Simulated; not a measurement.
# Ir3SmB2, a composed functional: a self-consistent calculation at fixed positions

Program: an electronic-structure code (development build), plane waves with its own PAW datasets. The cell is a known structure type with other elements put in, at an estimated volume. It was generated, and needn't be a real material.

## Input

Lengths are in Å, energies in eV and positions fractional. Keys for the starting density, mixing and convergence are left out.

```yaml
crystal:
  lattice:
    - [2.615496, 4.530168, 0.0]
    - [-2.615496, 4.530168, 0.0]
    - [0.0, 0.0, 3.121704]
  atoms:
    - { symbol: Ir, position: [0.5, 0.5, 0.5] }
    - { symbol: Ir, position: [0.5, 0.0, 0.5] }
    - { symbol: Ir, position: [0.0, 0.5, 0.5] }
    - { symbol: Sm, position: [0.0, 0.0, 0.0] }
    - { symbol: B, position: [0.3333, 0.3334, 0.0] }
    - { symbol: B, position: [0.6666, 0.6667, 0.0] }
kpoints:
  mp_grid: { grid: [4, 4, 6], shift: [0.0, 0.0, 0.5] }
magnetization:
  spin_polarized: false
scf:
  occupations: { method: fermi_dirac, width: 0.1346 }
  lower_state_search: "off"
hamiltonian:
  pseudopotentials: { kind: paw }
  xc: { exchange: rpbe, correlation: lda }
basis:
  ecutwfc: 420
```

## Result

- Free energy: -44760.7383 eV per cell, -7460.1230 eV per atom (its zero depends on the PAW datasets)
- Energy extrapolated to zero smearing: -44760.2864 eV per cell
- Valence electrons: 73
- k-points at the start of the run: 21
- Spin: not polarised

Electrons near each atom are the smooth valence density's integral over a sphere (radii in Å: Ir 1.40, Sm 1.40, B 1.15). The spheres may overlap, only waves up to 11 Å⁻¹ are summed, and the values aren't ionic charges.

| Atom | Electrons |
|---|---|
| Ir 1 | 16.65 |
| Ir 2 | 16.65 |
| Ir 3 | 16.65 |
| Sm 4 | 13.97 |
| B 5 | 3.43 |
| B 6 | 3.43 |

Long-wave Fourier components of the smooth valence density, as its integral over the cell times exp(-iG·r), in electrons:

| h k l | d, Å | Re | Im |
|---|---|---|---|
| 0 1 0 | 4.530 | -3.56 | 0.00 |
| 1 0 0 | 4.530 | -3.56 | 0.00 |
| 1 1 0 | 4.530 | -3.56 | 0.00 |
| 0 0 1 | 3.122 | -19.1 | 0.00 |
| 1 -1 0 | 2.615 | 0.90 | 0.00 |
| 1 2 0 | 2.615 | 0.90 | 0.00 |
| 2 1 0 | 2.615 | 0.90 | 0.00 |
| 0 1 1 | 2.571 | 14.7 | 0.00 |
| 0 1 -1 | 2.571 | 14.7 | 0.00 |
| 1 0 1 | 2.571 | 14.7 | 0.00 |
| 1 0 -1 | 2.571 | 14.7 | 0.00 |
| 1 1 1 | 2.571 | 14.7 | 0.00 |
| 1 1 -1 | 2.571 | 14.7 | 0.00 |
| 0 2 0 | 2.265 | 26.4 | 0.00 |

This state isn't known to be the ground state.
